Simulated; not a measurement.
# GeBaAg2Se4, r2SCAN: a self-consistent calculation at fixed positions

Program: an electronic-structure code (development build), plane waves with its own PAW datasets. The cell is disordered. It was generated, and needn't be a real material.

## Input

Lengths are in Å, energies in eV and positions fractional. Keys for the starting density, mixing and convergence are left out.

```yaml
crystal:
  lattice:
    - [5.979438, -1.050089, -0.188291]
    - [-0.047491, 5.869552, -0.244808]
    - [-0.186681, -0.505124, 6.178885]
  atoms:
    - { symbol: Ge, position: [0.11946, 0.844446, 0.449929] }
    - { symbol: Ba, position: [0.280337, 0.301522, 0.088672] }
    - { symbol: Ag, position: [0.527011, 0.162124, 0.601394] }
    - { symbol: Ag, position: [0.025819, 0.331124, 0.579955] }
    - { symbol: Se, position: [0.934271, 0.787726, 0.91899] }
    - { symbol: Se, position: [0.404652, 0.698985, 0.742565] }
    - { symbol: Se, position: [0.698052, 0.596528, 0.439622] }
    - { symbol: Se, position: [0.606993, 0.912701, 0.174721] }
kpoints:
  mp_grid: { grid: [3, 3, 3], shift: [0.0, 0.0, 0.5] }
magnetization:
  spin_polarized: false
scf:
  occupations: { method: methfessel_paxton, width: 0.0125 }
  lower_state_search: "off"
hamiltonian:
  pseudopotentials: { kind: paw }
  xc: r2scan
basis:
  ecutwfc: 500
```

## Result

- Free energy: -47388.4845 eV per cell, -5923.5606 eV per atom (its zero depends on the PAW datasets)
- Energy extrapolated to zero smearing: -47388.4844 eV per cell
- Valence electrons: 126
- k-points at the start of the run: 14
- Spin: not polarised

Electrons near each atom are the smooth valence density's integral over a sphere (radii in Å: Ge 1.40, Ba 1.40, Ag 1.40, Se 1.40). The spheres may overlap, only waves up to 11 Å⁻¹ are summed, and the values aren't ionic charges.

| Atom | Electrons |
|---|---|
| Ge 1 | 12.53 |
| Ba 2 | 7.31 |
| Ag 3 | 17.90 |
| Ag 4 | 17.91 |
| Se 5 | 14.80 |
| Se 6 | 14.84 |
| Se 7 | 14.90 |
| Se 8 | 14.86 |

Long-wave Fourier components of the smooth valence density, as the integral over the cell of the density times exp(-iG·r), in electrons:

| h k l | d, Å | Re | Im |
|---|---|---|---|
| 0 0 1 | 6.140 | -29.2 | 13.8 |
| 1 0 0 | 5.961 | -6.69 | 4.82 |
| 0 1 0 | 5.728 | 4.67 | 17.4 |
| 1 -1 0 | 4.579 | -1.20 | -0.98 |
| 0 1 -1 | 4.498 | 5.95 | 24.4 |
| 1 0 -1 | 4.435 | -10.7 | -2.25 |
| 1 0 1 | 4.135 | 11.2 | 2.14 |
| 0 1 1 | 3.935 | 14.8 | 7.23 |
| 1 1 0 | 3.792 | -16.0 | 1.24 |
| 1 -1 1 | 3.767 | 10.6 | 0.73 |
| 1 -1 -1 | 3.582 | 15.1 | 19.3 |
| 1 1 -1 | 3.437 | -3.41 | 8.88 |
| 0 0 2 | 3.070 | 16.5 | -13.6 |
| 1 1 1 | 3.050 | -6.88 | 29.2 |

This state isn't known to be the ground state.
